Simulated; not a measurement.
# BrBi2O4Yb, PBE: a self-consistent calculation at fixed positions

Program: an electronic-structure code (development build), plane waves with its own PAW datasets. The cell is strained, with displaced atoms. It was generated, and needn't be a real material.

## Input

Lengths are in Å, energies in eV and positions fractional. Keys for the starting density, mixing and convergence are left out.

```yaml
crystal:
  lattice:
    - [3.778438, -0.006994, 0.029229]
    - [-0.006994, 3.864785, -0.104311]
    - [0.069334, -0.247437, 9.09517]
  atoms:
    - { symbol: Br, position: [0.966989, 0.995634, 0.490086] }
    - { symbol: Bi, position: [0.51216, 0.471183, 0.713997] }
    - { symbol: Bi, position: [0.549191, 0.460094, 0.26382] }
    - { symbol: O, position: [0.507721, 0.002711, 0.838824] }
    - { symbol: O, position: [0.018956, 0.493795, 0.843931] }
    - { symbol: O, position: [0.504027, 0.00647, 0.15256] }
    - { symbol: O, position: [0.990703, 0.530006, 0.155796] }
    - { symbol: Yb, position: [0.019153, 0.040917, 0.996899] }
kpoints:
  mp_grid: { grid: [5, 5, 2], shift: [0.0, 0.0, 0.0] }
magnetization:
  spin_polarized: false
scf:
  occupations: { method: fermi_dirac }
  lower_state_search: "off"
hamiltonian:
  pseudopotentials: { kind: paw }
  xc: pbe
basis:
  ecutwfc: 420
```

## Result

- Free energy: -43644.1938 eV per cell, -5455.5242 eV per atom (its zero depends on the PAW datasets)
- Energy extrapolated to zero smearing: -43644.0580 eV per cell
- Valence electrons: 85
- k-points at the start of the run: 26
- Spin: not polarised

Electrons near each atom are the smooth valence density's integral over a sphere (radii in Å: Br 1.40, Bi 1.40, O 0.95, Yb 1.40). The spheres may overlap, only waves up to 11 Å⁻¹ are summed, and the values aren't ionic charges.

| Atom | Electrons |
|---|---|
| Br 1 | 6.10 |
| Bi 2 | 12.76 |
| Bi 3 | 13.12 |
| O 4 | 5.68 |
| O 5 | 5.69 |
| O 6 | 5.76 |
| O 7 | 5.78 |
| Yb 8 | 22.05 |

Long-wave Fourier components of the smooth valence density, as its integral over the cell times exp(-iG·r), in electrons:

| h k l | d, Å | Re | Im |
|---|---|---|---|
| 0 0 1 | 9.084 | 25.0 | -0.08 |
| 0 0 2 | 4.542 | -4.18 | -1.68 |
| 0 1 0 | 3.861 | 3.22 | -8.28 |
| 1 0 0 | 3.778 | 3.51 | 2.32 |
| 0 1 -1 | 3.624 | 16.3 | -4.14 |
| 1 0 1 | 3.507 | 19.7 | -3.47 |
| 0 1 1 | 3.486 | 16.7 | -3.54 |
| 1 0 -1 | 3.470 | 14.2 | -3.02 |
| 0 0 3 | 3.028 | 2.79 | 1.17 |
| 0 1 -2 | 3.023 | 32.5 | -3.86 |
| 1 0 2 | 2.927 | 33.3 | -1.00 |
| 1 0 -2 | 2.883 | 31.8 | -7.22 |
| 0 1 2 | 2.866 | 32.3 | 1.46 |
| 1 -1 0 | 2.704 | 13.5 | -3.25 |

This state isn't known to be the ground state.
